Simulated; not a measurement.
# AgF6Rb2K, r2SCAN: a self-consistent calculation at fixed positions

Program: an electronic-structure code (development build), plane waves with its own PAW datasets. The cell is a known structure type with other elements put in, then strained and with its atoms displaced. It was generated, and needn't be a real material.

## Input

Lengths are in Å, energies in eV and positions fractional. Keys for the starting density, mixing and convergence are left out.

```yaml
crystal:
  lattice:
    - [-0.047106, 4.53303, 4.475477]
    - [4.477709, -0.020678, 4.449049]
    - [4.441036, 4.46993, 0.015994]
  atoms:
    - { symbol: Ag, position: [0.008125, 0.005187, 0.999273] }
    - { symbol: F, position: [0.781015, 0.235973, 0.193213] }
    - { symbol: F, position: [0.234245, 0.78435, 0.189107] }
    - { symbol: F, position: [0.214687, 0.787545, 0.770575] }
    - { symbol: F, position: [0.781272, 0.196839, 0.788753] }
    - { symbol: F, position: [0.228092, 0.204574, 0.776025] }
    - { symbol: F, position: [0.79496, 0.77388, 0.225157] }
    - { symbol: Rb, position: [0.252428, 0.243463, 0.251306] }
    - { symbol: Rb, position: [0.744288, 0.739743, 0.76171] }
    - { symbol: K, position: [0.473301, 0.521362, 0.507429] }
kpoints:
  mp_grid: { grid: [4, 4, 4], shift: [0.0, 0.5, 0.0] }
magnetization:
  spin_polarized: false
scf:
  occupations: { method: methfessel_paxton, width: 0.0254 }
  lower_state_search: "off"
hamiltonian:
  pseudopotentials: { kind: paw }
  xc: r2scan
basis:
  ecutwfc: 500
```

## Result

- Free energy: -20564.9134 eV per cell, -2056.4913 eV per atom (its zero depends on the PAW datasets)
- Energy extrapolated to zero smearing: -20564.9136 eV per cell
- Valence electrons: 88
- k-points at the start of the run: 32
- Spin: not polarised

Electrons near each atom are the smooth valence density's integral over a sphere (radii in Å: Ag 1.40, F 0.96, Rb 1.40, K 1.40). The spheres may overlap, only waves up to 11 Å⁻¹ are summed, and the values aren't ionic charges.

| Atom | Electrons |
|---|---|
| Ag 1 | 19.07 |
| F 2 | 6.75 |
| F 3 | 6.77 |
| F 4 | 6.74 |
| F 5 | 6.72 |
| F 6 | 6.77 |
| F 7 | 6.72 |
| Rb 8 | 7.44 |
| Rb 9 | 7.44 |
| K 10 | 7.92 |

Long-wave Fourier components of the smooth valence density, as its integral over the cell times exp(-iG·r), in electrons:

| h k l | d, Å | Re | Im |
|---|---|---|---|
| 1 0 0 | 5.229 | 16.1 | -2.22 |
| 0 1 0 | 5.188 | 17.4 | 0.68 |
| 1 1 1 | 5.156 | 17.4 | -0.81 |
| 0 0 1 | 5.132 | 18.6 | 1.03 |
| 1 0 1 | 4.511 | 23.8 | 0.89 |
| 0 1 1 | 4.482 | 23.3 | 0.24 |
| 1 1 0 | 4.454 | 23.6 | -2.39 |
| 1 -1 0 | 3.210 | 17.4 | -0.44 |
| 2 1 1 | 3.184 | 17.6 | 0.70 |
| 1 0 -1 | 3.163 | 17.2 | 1.30 |
| 1 2 1 | 3.156 | 17.4 | -0.34 |
| 0 1 -1 | 3.155 | 18.1 | -2.89 |
| 1 1 2 | 3.150 | 18.2 | -4.78 |
| 2 0 1 | 2.737 | 5.71 | -2.45 |

This state isn't known to be the ground state.
